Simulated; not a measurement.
# Al8Tb4Ge3InNi2, PBE: a self-consistent calculation at fixed positions

Program: an electronic-structure code (development build), plane waves with its own PAW datasets. The cell is a crystal's, with a point defect. It was generated, and needn't be a real material.

## Input

Lengths are in Å, energies in eV and positions fractional. Keys for the starting density, mixing and convergence are left out.

```yaml
crystal:
  lattice:
    - [0.005333, 8.26131, -0.03662]
    - [4.073606, 0.002666, 0.006119]
    - [2.023822, 2.109492, -9.696058]
  atoms:
    - { symbol: Al, position: [0.036035, 0.558279, 0.860929] }
    - { symbol: Al, position: [0.53688, 0.580811, 0.858271] }
    - { symbol: Al, position: [0.285554, 0.058446, 0.859904] }
    - { symbol: Al, position: [0.775048, 0.056176, 0.859532] }
    - { symbol: Al, position: [0.467424, 0.43314, 0.131258] }
    - { symbol: Al, position: [0.965027, 0.444281, 0.130841] }
    - { symbol: Al, position: [0.210587, 0.929708, 0.134057] }
    - { symbol: Al, position: [0.704235, 0.936073, 0.127347] }
    - { symbol: Tb, position: [0.091543, 0.188869, 0.624001] }
    - { symbol: Tb, position: [0.599417, 0.173072, 0.62834] }
    - { symbol: Tb, position: [0.418975, 0.797478, 0.376595] }
    - { symbol: Tb, position: [0.909159, 0.835949, 0.361123] }
    - { symbol: Ge, position: [0.176372, 0.346458, 0.321091] }
    - { symbol: In, position: [0.665695, 0.308911, 0.325784] }
    - { symbol: Ge, position: [0.325958, 0.655155, 0.680905] }
    - { symbol: Ge, position: [0.840497, 0.680831, 0.672038] }
    - { symbol: Ni, position: [0.003656, 0.993789, 0.010209] }
    - { symbol: Ni, position: [0.508026, 0.000709, 0.995373] }
kpoints:
  mp_grid: { grid: [3, 5, 2], shift: [0.5, 0.0, 0.0] }
magnetization:
  spin_polarized: false
scf:
  occupations: { method: fermi_dirac }
  lower_state_search: "off"
hamiltonian:
  pseudopotentials: { kind: paw }
  xc: pbe
basis:
  ecutwfc: 420
```

## Result

- Free energy: -74226.3753 eV per cell, -4123.6875 eV per atom (its zero depends on the PAW datasets)
- Energy extrapolated to zero smearing: -74224.7483 eV per cell
- Valence electrons: 191
- k-points at the start of the run: 16
- Spin: not polarised

Electrons near each atom are the smooth valence density's integral over a sphere (radii in Å: Al 1.40, Tb 1.40, Ge 1.40, In 1.40, Ni 1.38). The spheres may overlap, only waves up to 11 Å⁻¹ are summed, and the values aren't ionic charges.

| Atom | Electrons |
|---|---|
| Al 1 | 2.26 |
| Al 2 | 2.31 |
| Al 3 | 2.27 |
| Al 4 | 2.30 |
| Al 5 | 2.30 |
| Al 6 | 2.35 |
| Al 7 | 2.28 |
| Al 8 | 2.36 |
| Tb 9 | 16.98 |
| Tb 10 | 17.01 |
| Tb 11 | 17.02 |
| Tb 12 | 17.00 |
| Ge 13 | 13.11 |
| In 14 | 11.92 |
| Ge 15 | 13.16 |
| Ge 16 | 13.16 |
| Ni 17 | 18.13 |
| Ni 18 | 18.22 |

Long-wave Fourier components of the smooth valence density, as its integral over the cell times exp(-iG·r), in electrons:

| h k l | d, Å | Re | Im |
|---|---|---|---|
| 0 0 1 | 9.690 | -24.3 | 0.06 |
| 1 0 0 | 8.065 | 0.60 | 0.09 |
| 1 0 1 | 6.988 | -0.23 | -1.04 |
| 1 0 -1 | 5.628 | 0.47 | 1.89 |
| 0 0 2 | 4.845 | -0.39 | -2.76 |
| 1 0 2 | 4.618 | -1.02 | -4.07 |
| 2 0 1 | 4.047 | 28.7 | -4.93 |
| 2 0 0 | 4.032 | 31.7 | -2.01 |
| 0 1 0 | 3.989 | 33.1 | 2.25 |
| 0 1 1 | 3.984 | 27.3 | -0.98 |
| 1 0 -2 | 3.805 | -3.46 | 6.20 |
| 1 1 1 | 3.640 | 0.77 | -1.96 |
| 1 -1 0 | 3.638 | 1.43 | 7.74 |
| 1 1 0 | 3.516 | -0.41 | 6.99 |

This state isn't known to be the ground state.
